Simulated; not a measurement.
# Rh8Sn4V4, a composed functional: a self-consistent calculation at fixed positions

Program: an electronic-structure code (development build), plane waves with its own PAW datasets. The cell matches entry 1522974 of the Crystallography Open Database, at 1.028 times its volume per atom.

## Input

Lengths are in Å, energies in eV and positions fractional. Keys for the starting density, mixing and convergence are left out.

```yaml
crystal:
  lattice:
    - [5.797099, 0.0, 0.0]
    - [0.0, 5.797099, 0.0]
    - [0.0, 0.0, 7.357119]
  atoms:
    - { symbol: Rh, position: [0.0, 0.5, 0.0] }
    - { symbol: Rh, position: [0.0, 0.5, 0.5] }
    - { symbol: Rh, position: [0.5, 0.0, 0.0] }
    - { symbol: Rh, position: [0.5, 0.0, 0.5] }
    - { symbol: Sn, position: [0.25, 0.25, 0.25] }
    - { symbol: Sn, position: [0.25, 0.75, 0.75] }
    - { symbol: Sn, position: [0.75, 0.75, 0.25] }
    - { symbol: Sn, position: [0.75, 0.25, 0.75] }
    - { symbol: V, position: [0.25, 0.25, 0.75] }
    - { symbol: V, position: [0.25, 0.75, 0.25] }
    - { symbol: V, position: [0.75, 0.75, 0.75] }
    - { symbol: V, position: [0.75, 0.25, 0.25] }
    - { symbol: Rh, position: [0.0, 0.0, 0.0] }
    - { symbol: Rh, position: [0.5, 0.5, 0.5] }
    - { symbol: Rh, position: [0.5, 0.5, 0.0] }
    - { symbol: Rh, position: [0.0, 0.0, 0.5] }
kpoints:
  mp_grid: { grid: [3, 3, 3], shift: [0.5, 0.5, 0.0] }
magnetization:
  spin_polarized: false
scf:
  occupations: { method: cold, width: 0.0497 }
  lower_state_search: "off"
hamiltonian:
  pseudopotentials: { kind: paw }
  xc: { exchange: slater, correlation: lyp }
basis:
  ecutwfc: 420
```

## Result

- Free energy: -84434.0909 eV per cell, -5277.1307 eV per atom (its zero depends on the PAW datasets)
- Energy extrapolated to zero smearing: -84434.0852 eV per cell
- Valence electrons: 244
- k-points at the start of the run: 6
- Spin: not polarised

Electrons near each atom are the smooth valence density's integral over a sphere (radii in Å: Rh 1.40, Sn 1.40, V 1.40). The spheres may overlap, only waves up to 11 Å⁻¹ are summed, and the values aren't ionic charges.

| Atom | Electrons |
|---|---|
| Rh 1 | 16.36 |
| Rh 2 | 16.36 |
| Rh 3 | 16.36 |
| Rh 4 | 16.36 |
| Sn 5 | 12.57 |
| Sn 6 | 12.57 |
| Sn 7 | 12.57 |
| Sn 8 | 12.57 |
| V 9 | 12.16 |
| V 10 | 12.16 |
| V 11 | 12.16 |
| V 12 | 12.16 |
| Rh 13 | 16.36 |
| Rh 14 | 16.36 |
| Rh 15 | 16.36 |
| Rh 16 | 16.36 |

Long-wave Fourier components of the smooth valence density, as its integral over the cell times exp(-iG·r), in electrons:

| h k l | d, Å | Re | Im |
|---|---|---|---|
| 0 0 2 | 3.679 | 23.0 | 0.00 |
| 1 1 1 | 3.581 | 0.00 | 0.10 |
| 1 1 -1 | 3.581 | 0.00 | -0.10 |
| 1 -1 1 | 3.581 | 0.00 | -0.10 |
| 1 -1 -1 | 3.581 | 0.00 | 0.10 |
| 0 2 0 | 2.898 | 19.3 | 0.00 |
| 2 0 0 | 2.898 | 19.3 | 0.00 |
| 0 2 2 | 2.277 | 114 | 0.00 |
| 0 2 -2 | 2.277 | 114 | 0.00 |
| 2 0 2 | 2.277 | 114 | 0.00 |
| 2 0 -2 | 2.277 | 114 | 0.00 |
| 1 1 3 | 2.104 | 0.00 | 1.73 |
| 1 1 -3 | 2.104 | 0.00 | -1.73 |

This state isn't known to be the ground state.
